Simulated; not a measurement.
# Co2Ge2Er, PBE: a self-consistent calculation at fixed positions

Program: an electronic-structure code (development build), plane waves with its own PAW datasets. The cell is a known structure type with other elements put in, at an estimated volume. It was generated, and needn't be a real material.

## Input

Lengths are in Å, energies in eV and positions fractional. Keys for the starting density, mixing and convergence are left out.

```yaml
crystal:
  lattice:
    - [0.0, 3.97359699, 0.0]
    - [3.97359699, 0.0, 0.0]
    - [1.9867985, 1.9867985, -5.26360118]
  atoms:
    - { symbol: Co, position: [0.75, 0.25, 0.5] }
    - { symbol: Co, position: [0.25, 0.75, 0.5] }
    - { symbol: Ge, position: [0.375, 0.375, 0.25] }
    - { symbol: Ge, position: [0.625, 0.625, 0.75] }
    - { symbol: Er, position: [0.0, 0.0, 0.0] }
kpoints:
  mp_grid: { grid: [5, 5, 4], shift: [0.0, 0.0, 0.5] }
magnetization:
  spin_polarized: true
scf:
  occupations: { method: fermi_dirac }
hamiltonian:
  pseudopotentials: { kind: paw }
  xc: pbe
basis:
  ecutwfc: 420
```

## Result

- Free energy: -30932.3001 eV per cell, -6186.4600 eV per atom (its zero depends on the PAW datasets)
- Energy extrapolated to zero smearing: -30932.1997 eV per cell
- Valence electrons: 84
- k-points at the start of the run: 50 (the crystal's symmetry wasn't imposed)
- Spin: collinear
- Total spin moment of the cell: about 2.5 μB

Electrons near each atom are the smooth valence density's integral over a sphere (radii in Å: Co 1.39, Ge 1.40, Er 1.40). The spheres may overlap, only waves up to 11 Å⁻¹ are summed, and the values aren't ionic charges. The spin moments are the program's own, from other spheres that don't overlap.

| Atom | Electrons | Spin moment, μB |
|---|---|---|
| Co 1 | 16.79 | 0.00 |
| Co 2 | 16.79 | 0.00 |
| Ge 3 | 13.25 | 0.00 |
| Ge 4 | 13.25 | 0.00 |
| Er 5 | 19.87 | 2.56 |

Long-wave Fourier components of the smooth valence density, as its integral over the cell times exp(-iG·r), in electrons:

| h k l | d, Å | Re | Im |
|---|---|---|---|
| 0 0 1 | 5.264 | -11.9 | 0.00 |
| 0 1 1 | 3.718 | 1.09 | 0.00 |
| 1 0 1 | 3.718 | 1.09 | 0.00 |
| 0 1 0 | 3.718 | 1.09 | 0.00 |
| 1 0 0 | 3.718 | 1.09 | 0.00 |
| 1 1 1 | 2.810 | 8.06 | 0.00 |
| 1 -1 0 | 2.810 | 8.06 | 0.00 |
| 0 0 2 | 2.632 | 18.6 | 0.00 |
| 0 1 2 | 2.630 | 25.8 | 0.00 |
| 1 0 2 | 2.630 | 25.8 | 0.00 |
| 0 1 -1 | 2.630 | 25.8 | 0.00 |
| 1 0 -1 | 2.630 | 25.8 | 0.00 |
| 1 1 2 | 2.479 | 35.1 | 0.00 |
| 1 -1 1 | 2.479 | 35.1 | 0.00 |

This state isn't known to be the ground state. An open f shell has many self-consistent states, and a run often ends in a higher one.
